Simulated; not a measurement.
# Si2Cu2Pr2, a composed functional: a self-consistent calculation at fixed positions

Program: an electronic-structure code (development build), plane waves with its own PAW datasets. The cell matches entry 1542214 of the Crystallography Open Database, at 0.967 times its volume per atom.

## Input

Lengths are in Å, energies in eV and positions fractional. Keys for the starting density, mixing and convergence are left out.

```yaml
crystal:
  lattice:
    - [4.17480347, 0.0, 0.0]
    - [-2.08740173, 3.61548659, 0.0]
    - [0.0, 0.0, 7.81959872]
  atoms:
    - { symbol: Si, position: [0.3333, 0.6667, 0.75], spin: 0.0 }
    - { symbol: Si, position: [0.6666, 0.3333, 0.25], spin: 0.0 }
    - { symbol: Cu, position: [0.3333, 0.6667, 0.25], spin: 1.0 }
    - { symbol: Cu, position: [0.6666, 0.3333, 0.75], spin: 1.0 }
    - { symbol: Pr, position: [0.0, 0.0, 0.0], spin: 2.0 }
    - { symbol: Pr, position: [0.0, 0.0, 0.5], spin: 2.0 }
kpoints:
  mp_grid: { grid: [3, 3, 1], shift: [0, 0, 0] }
magnetization:
  spin_polarized: true
scf:
  occupations: { method: fermi_dirac, width: 0.1454 }
hamiltonian:
  pseudopotentials: { kind: paw }
  xc: { exchange: pbesol, correlation: pbesol, exx: { coeff: 0.05 } }
basis:
  ecutwfc: 420
```

## Result

The hybrid ran on the mesh above. Its free energy and density were then corrected to a 5×5×3 mesh, by adding the change that a PBEsol run showed between the two meshes.

- Free energy: -28123.5980 eV per cell, -4687.2663 eV per atom (its zero depends on the PAW datasets)
- Valence electrons: 72
- Spin: collinear
- Total spin moment of the cell: about 4.3 μB

Electrons near each atom are the smooth valence density's integral over a sphere (radii in Å: Si 1.40, Cu 1.40, Pr 1.40). The spheres may overlap, only waves up to 11 Å⁻¹ are summed, and the values aren't ionic charges. The spin moments are the program's own, from other spheres that don't overlap.

| Atom | Electrons | Spin moment, μB |
|---|---|---|
| Si 1 | 3.47 | -0.01 |
| Si 2 | 3.47 | -0.01 |
| Cu 3 | 18.78 | 0.03 |
| Cu 4 | 18.78 | 0.03 |
| Pr 5 | 10.44 | 2.06 |
| Pr 6 | 10.44 | 2.06 |

Long-wave Fourier components of the smooth valence density, as its integral over the cell times exp(-iG·r), in electrons:

| h k l | d, Å | Re | Im |
|---|---|---|---|
| 0 0 2 | 3.910 | -20.8 | 0.00 |
| 0 1 0 | 3.615 | -3.34 | 0.00 |
| 1 0 0 | 3.615 | -3.34 | -0.01 |
| 1 -1 0 | 3.615 | -3.34 | -0.01 |
| 0 1 1 | 3.282 | 23.8 | 0.00 |
| 0 1 -1 | 3.282 | -23.8 | 0.00 |
| 1 0 1 | 3.282 | -23.8 | -0.01 |
| 1 0 -1 | 3.282 | 23.8 | 0.01 |
| 1 -1 1 | 3.282 | 23.8 | 0.01 |
| 1 -1 -1 | 3.282 | -23.8 | -0.01 |
| 0 1 2 | 2.655 | 23.6 | 0.00 |
| 0 1 -2 | 2.655 | 23.6 | 0.00 |
| 1 0 2 | 2.655 | 23.6 | 0.00 |
| 1 0 -2 | 2.655 | 23.6 | 0.00 |

This state isn't known to be the ground state. An open f shell has many self-consistent states, and a run often ends in a higher one.
